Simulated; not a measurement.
# O4H8, PBE: a self-consistent calculation at fixed positions

Program: an electronic-structure code (development build), plane waves with its own PAW datasets. The cell is strained, with displaced atoms. It was generated, and needn't be a real material.

## Input

Lengths are in Å, energies in eV and positions fractional. Keys for the starting density, mixing and convergence are left out.

```yaml
crystal:
  lattice:
    - [-0.034299, 4.738152, 0.049074]
    - [4.685439, -0.034299, -0.012858]
    - [2.334947, 2.316138, -3.336927]
  atoms:
    - { symbol: O, position: [0.353041, 0.105904, 0.797776] }
    - { symbol: O, position: [0.104255, 0.355908, 0.296597] }
    - { symbol: O, position: [0.644835, 0.896843, 0.209199] }
    - { symbol: O, position: [0.899299, 0.642968, 0.708606] }
    - { symbol: H, position: [0.615656, 0.199473, 0.608998] }
    - { symbol: H, position: [0.197384, 0.289653, 0.101436] }
    - { symbol: H, position: [0.278643, 0.192049, 0.612288] }
    - { symbol: H, position: [0.200167, 0.616448, 0.108364] }
    - { symbol: H, position: [0.394179, 0.81421, 0.391463] }
    - { symbol: H, position: [0.803874, 0.390111, 0.889512] }
    - { symbol: H, position: [0.719026, 0.806734, 0.392816] }
    - { symbol: H, position: [0.808319, 0.719508, 0.886649] }
kpoints:
  mp_grid: { grid: [5, 5, 5], shift: [0.0, 0.0, 0.0] }
magnetization:
  spin_polarized: false
scf:
  occupations: { method: fermi_dirac }
  lower_state_search: "off"
hamiltonian:
  pseudopotentials: { kind: paw }
  xc: pbe
basis:
  ecutwfc: 420
```

## Result

- Free energy: -2398.5639 eV per cell, -199.8803 eV per atom (its zero depends on the PAW datasets)
- Energy extrapolated to zero smearing: -2398.5639 eV per cell
- Valence electrons: 32
- k-points at the start of the run: 63
- Spin: not polarised

Electrons near each atom are the smooth valence density's integral over a sphere (radii in Å: O 0.95, H 0.66). The spheres may overlap, only waves up to 11 Å⁻¹ are summed, and the values aren't ionic charges.

| Atom | Electrons |
|---|---|
| O 1 | 5.93 |
| O 2 | 5.94 |
| O 3 | 5.98 |
| O 4 | 6.00 |
| H 5 | 0.91 |
| H 6 | 0.95 |
| H 7 | 0.98 |
| H 8 | 0.97 |
| H 9 | 1.01 |
| H 10 | 1.05 |
| H 11 | 1.00 |
| H 12 | 1.02 |

Long-wave Fourier components of the smooth valence density, as the integral over the cell of the density times exp(-iG·r), in electrons:

| h k l | d, Å | Re | Im |
|---|---|---|---|
| 1 0 0 | 3.908 | 1.57 | -0.11 |
| 0 1 1 | 3.851 | 1.81 | -0.21 |
| 1 0 1 | 3.832 | -1.65 | 0.12 |
| 0 1 0 | 3.832 | 1.36 | -0.07 |
| 1 -1 0 | 3.355 | -0.25 | 0.00 |
| 0 0 1 | 3.354 | 0.03 | 0.03 |
| 1 1 1 | 3.307 | 0.05 | 0.04 |
| 1 -1 -1 | 2.395 | -15.6 | -0.30 |
| 2 0 1 | 2.369 | -15.8 | 0.34 |
| 1 1 0 | 2.368 | -15.5 | 0.07 |
| 1 -1 1 | 2.350 | 15.4 | -0.22 |
| 0 2 1 | 2.342 | 15.6 | -0.41 |
| 1 1 2 | 2.342 | 15.2 | -0.68 |
| 2 -1 0 | 2.039 | -0.58 | -0.25 |

This state isn't known to be the ground state.
